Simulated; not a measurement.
# Au2I6Rb2, a composed functional: a self-consistent calculation at fixed positions

Program: an electronic-structure code (development build), plane waves with its own PAW datasets. The cell is a known structure type with other elements put in, at an estimated volume. It was generated, and needn't be a real material.

## Input

Lengths are in Å, energies in eV and positions fractional. Keys for the starting density, mixing and convergence are left out.

```yaml
crystal:
  lattice:
    - [0.0, 8.223801, 0.0]
    - [8.223801, 0.0, 0.0]
    - [4.111901, 4.111901, -6.002065]
  atoms:
    - { symbol: Au, position: [0.0, 0.0, 0.0] }
    - { symbol: Au, position: [0.5, 0.5, 0.0] }
    - { symbol: I, position: [0.2258, 0.2258, 0.0] }
    - { symbol: I, position: [0.2258, 0.7742, 0.0] }
    - { symbol: I, position: [0.7742, 0.7742, 0.0] }
    - { symbol: I, position: [0.7742, 0.2258, 0.0] }
    - { symbol: I, position: [0.7139, 0.7139, 0.5722] }
    - { symbol: I, position: [0.2861, 0.2861, 0.4278] }
    - { symbol: Rb, position: [0.75, 0.25, 0.5] }
    - { symbol: Rb, position: [0.25, 0.75, 0.5] }
kpoints:
  mp_grid: { grid: [3, 3, 3], shift: [0.0, 0.0, 0.5] }
magnetization:
  spin_polarized: false
scf:
  occupations: { method: fermi_dirac, width: 0.106 }
  lower_state_search: "off"
hamiltonian:
  pseudopotentials: { kind: paw }
  xc: { exchange: { rpbe: 0.71, b88: 0.29 }, correlation: pbe }
basis:
  ecutwfc: 420
```

## Result

- Free energy: -78055.4244 eV per cell, -7805.5424 eV per atom (its zero depends on the PAW datasets)
- Energy extrapolated to zero smearing: -78055.4211 eV per cell
- Valence electrons: 158
- k-points at the start of the run: 6
- Spin: not polarised

Electrons near each atom are the smooth valence density's integral over a sphere (radii in Å: Au 1.40, I 1.40, Rb 1.40). The spheres may overlap, only waves up to 11 Å⁻¹ are summed, and the values aren't ionic charges.

| Atom | Electrons |
|---|---|
| Au 1 | 17.94 |
| Au 2 | 17.86 |
| I 3 | 15.12 |
| I 4 | 15.12 |
| I 5 | 15.12 |
| I 6 | 15.12 |
| I 7 | 15.15 |
| I 8 | 15.15 |
| Rb 9 | 7.43 |
| Rb 10 | 7.43 |

Long-wave Fourier components of the smooth valence density, as the integral over the cell of the density times exp(-iG·r), in electrons:

| h k l | d, Å | Re | Im |
|---|---|---|---|
| 0 1 1 | 6.784 | 2.31 | 0.00 |
| 1 0 1 | 6.784 | 2.31 | 0.00 |
| 0 1 0 | 6.784 | 2.31 | 0.00 |
| 1 0 0 | 6.784 | 2.31 | 0.00 |
| 0 0 1 | 6.002 | 51.5 | 0.00 |
| 1 1 1 | 5.815 | 49.5 | 0.00 |
| 1 -1 0 | 5.815 | 49.5 | 0.00 |
| 1 1 0 | 4.176 | 18.7 | 0.00 |
| 1 1 2 | 4.176 | 18.7 | 0.00 |
| 1 -1 1 | 4.176 | 18.7 | 0.00 |
| 1 -1 -1 | 4.176 | 18.7 | 0.00 |
| 0 2 1 | 4.112 | 17.2 | 0.00 |
| 2 0 1 | 4.112 | 17.2 | 0.00 |
| 0 1 -1 | 3.598 | 21.7 | 0.00 |

This state isn't known to be the ground state.
